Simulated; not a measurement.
# Si8Te4, PBEsol: a self-consistent calculation at fixed positions

Program: an electronic-structure code (development build), plane waves with its own PAW datasets. The cell is a known structure type with other elements put in, at an estimated volume. It was generated, and needn't be a real material.

## Input

Lengths are in Å, energies in eV and positions fractional. Keys for the starting density, mixing and convergence are left out.

```yaml
crystal:
  lattice:
    - [5.893369, 0.0, 0.0]
    - [0.0, 5.19414, 0.0]
    - [0.0, 0.0, 8.750122]
  atoms:
    - { symbol: Si, position: [0.247, 0.152, 0.841] }
    - { symbol: Si, position: [0.753, 0.848, 0.341] }
    - { symbol: Si, position: [0.753, 0.152, 0.841] }
    - { symbol: Si, position: [0.247, 0.848, 0.341] }
    - { symbol: Si, position: [0.5, 0.62, 0.961] }
    - { symbol: Si, position: [0.5, 0.38, 0.461] }
    - { symbol: Si, position: [0.0, 0.746, 0.672] }
    - { symbol: Si, position: [0.0, 0.254, 0.172] }
    - { symbol: Te, position: [0.5, 0.2516, 0.0] }
    - { symbol: Te, position: [0.5, 0.7484, 0.5] }
    - { symbol: Te, position: [0.0, 0.1219, 0.3748] }
    - { symbol: Te, position: [0.0, 0.8781, 0.8748] }
kpoints:
  mp_grid: { grid: [3, 4, 2], shift: [0.5, 0.0, 0.5] }
magnetization:
  spin_polarized: false
scf:
  occupations: { method: fermi_dirac }
  lower_state_search: "off"
hamiltonian:
  pseudopotentials: { kind: paw }
  xc: pbesol
basis:
  ecutwfc: 420
```

## Result

- Free energy: -32532.0479 eV per cell, -2711.0040 eV per atom (its zero depends on the PAW datasets)
- Energy extrapolated to zero smearing: -32531.9340 eV per cell
- Valence electrons: 96
- k-points at the start of the run: 6
- Spin: not polarised

Electrons near each atom are the smooth valence density's integral over a sphere (radii in Å: Si 1.40, Te 1.40). The spheres may overlap, only waves up to 11 Å⁻¹ are summed, and the values aren't ionic charges.

| Atom | Electrons |
|---|---|
| Si 1 | 4.22 |
| Si 2 | 4.22 |
| Si 3 | 4.22 |
| Si 4 | 4.22 |
| Si 5 | 3.87 |
| Si 6 | 3.87 |
| Si 7 | 4.04 |
| Si 8 | 4.04 |
| Te 9 | 15.16 |
| Te 10 | 15.16 |
| Te 11 | 15.30 |
| Te 12 | 15.30 |

Long-wave Fourier components of the smooth valence density, as its integral over the cell times exp(-iG·r), in electrons:

| h k l | d, Å | Re | Im |
|---|---|---|---|
| 1 0 0 | 5.893 | 0.26 | 0.00 |
| 0 1 0 | 5.194 | 20.5 | 0.00 |
| 0 1 1 | 4.466 | -10.3 | -15.5 |
| 0 1 -1 | 4.466 | 10.3 | -15.5 |
| 0 0 2 | 4.375 | 21.7 | 30.4 |
| 1 1 0 | 3.897 | 19.1 | 0.00 |
| 1 -1 0 | 3.897 | 19.1 | 0.00 |
| 1 1 1 | 3.560 | -12.7 | 28.1 |
| 1 1 -1 | 3.560 | 12.7 | 28.1 |
| 1 -1 1 | 3.560 | 12.7 | -28.1 |
| 1 -1 -1 | 3.560 | -12.7 | -28.1 |
| 1 0 2 | 3.513 | -25.8 | 17.3 |
| 1 0 -2 | 3.513 | -25.8 | -17.3 |
| 0 1 2 | 3.346 | -3.37 | 16.8 |

This state isn't known to be the ground state.
